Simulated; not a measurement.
# O8P2In2, a composed functional: a self-consistent calculation at fixed positions

Program: an electronic-structure code (development build), plane waves with its own PAW datasets. The cell is disordered. It was generated, and needn't be a real material.

## Input

Lengths are in Å, energies in eV and positions fractional. Keys for the starting density, mixing and convergence are left out.

```yaml
crystal:
  lattice:
    - [5.129076, 0.447488, 0.455261]
    - [-0.780088, 6.52311, 0.41198]
    - [1.081264, 0.071854, 4.702934]
  atoms:
    - { symbol: O, position: [0.181572, 0.527417, 0.688193] }
    - { symbol: O, position: [0.755919, 0.776952, 0.438131] }
    - { symbol: O, position: [0.488344, 0.053006, 0.617604] }
    - { symbol: O, position: [0.038197, 0.853204, 0.871204] }
    - { symbol: P, position: [0.711552, 0.565053, 0.918175] }
    - { symbol: P, position: [0.07737, 0.200595, 0.892742] }
    - { symbol: In, position: [0.559424, 0.978876, 0.096552] }
    - { symbol: In, position: [0.130049, 0.550865, 0.204101] }
    - { symbol: O, position: [0.412451, 0.757153, 0.748283] }
    - { symbol: O, position: [0.766477, 0.28123, 0.6446] }
    - { symbol: O, position: [0.34829, 0.269092, 0.415207] }
    - { symbol: O, position: [0.935755, 0.012194, 0.558257] }
kpoints:
  mp_grid: { grid: [4, 3, 4], shift: [0.5, 0.5, 0.0] }
magnetization:
  spin_polarized: false
scf:
  occupations: { method: fermi_dirac }
  lower_state_search: "off"
hamiltonian:
  pseudopotentials: { kind: paw }
  xc: { exchange: rpbe, correlation: lyp }
basis:
  ecutwfc: 420
```

## Result

- Free energy: -17255.4415 eV per cell, -1437.9535 eV per atom (its zero depends on the PAW datasets)
- Energy extrapolated to zero smearing: -17255.3061 eV per cell
- Valence electrons: 84
- k-points at the start of the run: 24
- Spin: not polarised

Electrons near each atom are the smooth valence density's integral over a sphere (radii in Å: O 0.95, P 1.39, In 1.40). The spheres may overlap, only waves up to 11 Å⁻¹ are summed, and the values aren't ionic charges.

| Atom | Electrons |
|---|---|
| O 1 | 5.42 |
| O 2 | 5.34 |
| O 3 | 5.33 |
| O 4 | 5.37 |
| P 5 | 3.93 |
| P 6 | 3.94 |
| In 7 | 11.18 |
| In 8 | 11.24 |
| O 9 | 5.32 |
| O 10 | 5.34 |
| O 11 | 5.35 |
| O 12 | 5.28 |

Long-wave Fourier components of the smooth valence density, as the integral over the cell of the density times exp(-iG·r), in electrons:

| h k l | d, Å | Re | Im |
|---|---|---|---|
| 0 1 0 | 6.568 | 6.22 | 6.02 |
| 1 0 0 | 4.910 | -0.32 | -2.94 |
| 0 0 1 | 4.581 | -4.01 | 6.98 |
| 1 0 1 | 4.034 | -1.78 | -1.37 |
| 1 -1 0 | 4.018 | -12.0 | 10.3 |
| 0 1 1 | 3.868 | -0.12 | 11.9 |
| 1 1 0 | 3.853 | -12.2 | 14.8 |
| 0 1 -1 | 3.655 | -0.32 | 3.03 |
| 1 1 1 | 3.464 | 8.46 | 12.7 |
| 1 -1 1 | 3.411 | -7.55 | 0.43 |
| 0 2 0 | 3.284 | 7.68 | -1.04 |
| 1 0 -1 | 2.926 | 1.20 | -3.44 |
| 1 -2 0 | 2.787 | 8.03 | -4.06 |
| 0 2 1 | 2.749 | 5.71 | -4.96 |

This state isn't known to be the ground state.
